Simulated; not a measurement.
# I8Ti2V, PBE: a self-consistent calculation at fixed positions

Program: an electronic-structure code (development build), plane waves with its own PAW datasets. The cell is a crystal's, with a point defect. It was generated, and needn't be a real material.

## Input

Lengths are in Å, energies in eV and positions fractional. Keys for the starting density, mixing and convergence are left out.

```yaml
crystal:
  lattice:
    - [6.869632, 3.997386, 0.10994]
    - [6.983875, -4.184391, 0.202627]
    - [-0.080634, 0.077623, -6.828464]
  atoms:
    - { symbol: I, position: [0.260522, 0.995951, 0.589704] }
    - { symbol: I, position: [0.014289, 0.740889, 0.88822] }
    - { symbol: I, position: [0.755561, 0.007077, 0.385781] }
    - { symbol: I, position: [0.001057, 0.220127, 0.115599] }
    - { symbol: I, position: [0.495274, 0.256911, 0.905064] }
    - { symbol: I, position: [0.737977, 0.496142, 0.560112] }
    - { symbol: I, position: [0.490782, 0.759883, 0.069373] }
    - { symbol: I, position: [0.2851, 0.489678, 0.422481] }
    - { symbol: Ti, position: [0.338394, 0.671045, 0.77267] }
    - { symbol: Ti, position: [0.661831, 0.358502, 0.232658] }
    - { symbol: V, position: [0.368997, 0.085604, 0.170651] }
kpoints:
  mp_grid: { grid: [3, 3, 3], shift: [0.0, 0.0, 0.0] }
magnetization:
  spin_polarized: false
scf:
  occupations: { method: fermi_dirac }
  lower_state_search: "off"
hamiltonian:
  pseudopotentials: { kind: paw }
  xc: pbe
basis:
  ecutwfc: 420
```

## Result

- Free energy: -68018.8204 eV per cell, -6183.5291 eV per atom (its zero depends on the PAW datasets)
- Energy extrapolated to zero smearing: -68018.5624 eV per cell
- Valence electrons: 173
- k-points at the start of the run: 14
- Spin: not polarised

Electrons near each atom are the smooth valence density's integral over a sphere (radii in Å: I 1.40, Ti 1.40, V 1.40). The spheres may overlap, only waves up to 11 Å⁻¹ are summed, and the values aren't ionic charges.

| Atom | Electrons |
|---|---|
| I 1 | 15.09 |
| I 2 | 15.14 |
| I 3 | 15.07 |
| I 4 | 15.19 |
| I 5 | 15.10 |
| I 6 | 15.12 |
| I 7 | 15.25 |
| I 8 | 15.10 |
| Ti 9 | 10.82 |
| Ti 10 | 10.81 |
| V 11 | 11.97 |

Long-wave Fourier components of the smooth valence density, as its integral over the cell times exp(-iG·r), in electrons:

| h k l | d, Å | Re | Im |
|---|---|---|---|
| 0 1 0 | 7.126 | 0.63 | -6.32 |
| 1 0 0 | 6.960 | -24.0 | -11.0 |
| 1 1 0 | 6.923 | 17.8 | -5.06 |
| 0 0 1 | 6.824 | 5.51 | -11.8 |
| 0 1 -1 | 5.021 | 33.5 | 10.3 |
| 1 1 -1 | 4.944 | 3.05 | -6.52 |
| 1 0 1 | 4.876 | 11.2 | -1.39 |
| 1 0 -1 | 4.869 | -18.6 | -10.2 |
| 0 1 1 | 4.841 | -18.0 | -9.20 |
| 1 1 1 | 4.779 | -10.4 | 5.89 |
| 1 -1 0 | 4.089 | -6.68 | -11.0 |
| 1 2 0 | 4.066 | -20.2 | -2.19 |
| 2 1 0 | 3.974 | -1.88 | 10.0 |
| 0 2 0 | 3.563 | -0.88 | -8.40 |

This state isn't known to be the ground state.
